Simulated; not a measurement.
# H6Cs2Be2, r2SCAN: a self-consistent calculation at fixed positions

Program: an electronic-structure code (development build), plane waves with its own PAW datasets. The cell is strained, with displaced atoms. It was generated, and needn't be a real material.

## Input

Lengths are in Å, energies in eV and positions fractional. Keys for the starting density, mixing and convergence are left out.

```yaml
crystal:
  lattice:
    - [4.8849, 0.044567, 0.093997]
    - [0.051903, 5.705524, 0.150898]
    - [-2.182067, 0.16854, 7.234978]
  atoms:
    - { symbol: H, position: [0.899151, 0.255259, 0.638225] }
    - { symbol: H, position: [0.065026, 0.753753, 0.364142] }
    - { symbol: Cs, position: [0.204635, 0.750934, 0.772115] }
    - { symbol: Cs, position: [0.831892, 0.261057, 0.240842] }
    - { symbol: H, position: [0.69627, 0.474601, 0.844204] }
    - { symbol: H, position: [0.308073, 0.943625, 0.192143] }
    - { symbol: H, position: [0.298323, 0.543298, 0.159719] }
    - { symbol: H, position: [0.689452, 0.068473, 0.814785] }
    - { symbol: Be, position: [0.74764, 0.237559, 0.770052] }
    - { symbol: Be, position: [0.232672, 0.780761, 0.22521] }
kpoints:
  mp_grid: { grid: [4, 3, 3], shift: [0.5, 0.5, 0.5] }
magnetization:
  spin_polarized: false
scf:
  occupations: { method: fermi_dirac }
  lower_state_search: "off"
hamiltonian:
  pseudopotentials: { kind: paw }
  xc: r2scan
basis:
  ecutwfc: 500
```

## Result

- Free energy: -11653.5820 eV per cell, -1165.3582 eV per atom (its zero depends on the PAW datasets)
- Energy extrapolated to zero smearing: -11653.5820 eV per cell
- Valence electrons: 28
- k-points at the start of the run: 18
- Spin: not polarised

Electrons near each atom are the smooth valence density's integral over a sphere (radii in Å: H 0.66, Cs 1.40, Be 1.31). The spheres may overlap, only waves up to 11 Å⁻¹ are summed, and the values aren't ionic charges.

| Atom | Electrons |
|---|---|
| H 1 | 0.71 |
| H 2 | 0.68 |
| Cs 3 | 6.69 |
| Cs 4 | 6.69 |
| H 5 | 0.68 |
| H 6 | 0.87 |
| H 7 | 0.68 |
| H 8 | 0.86 |
| Be 9 | 2.53 |
| Be 10 | 2.46 |

Long-wave Fourier components of the smooth valence density, as its integral over the cell times exp(-iG·r), in electrons:

| h k l | d, Å | Re | Im |
|---|---|---|---|
| 0 0 1 | 7.268 | 2.43 | -0.08 |
| 0 1 0 | 5.699 | -0.19 | 0.04 |
| 1 0 0 | 4.702 | 4.77 | -0.27 |
| 0 1 1 | 4.602 | -6.39 | 0.65 |
| 1 0 -1 | 4.551 | -4.98 | 0.81 |
| 0 1 -1 | 4.376 | 5.32 | 0.25 |
| 1 1 0 | 3.686 | 11.2 | -1.14 |
| 0 0 2 | 3.634 | -12.2 | 0.71 |
| 1 -1 0 | 3.571 | -11.2 | 0.23 |
| 1 -1 -1 | 3.559 | -2.47 | 0.34 |
| 1 1 -1 | 3.554 | 3.53 | -0.62 |
| 1 0 1 | 3.535 | 0.44 | -1.45 |
| 1 0 -2 | 3.348 | -1.57 | 0.17 |
| 0 1 2 | 3.139 | -2.27 | 0.17 |

This state isn't known to be the ground state.
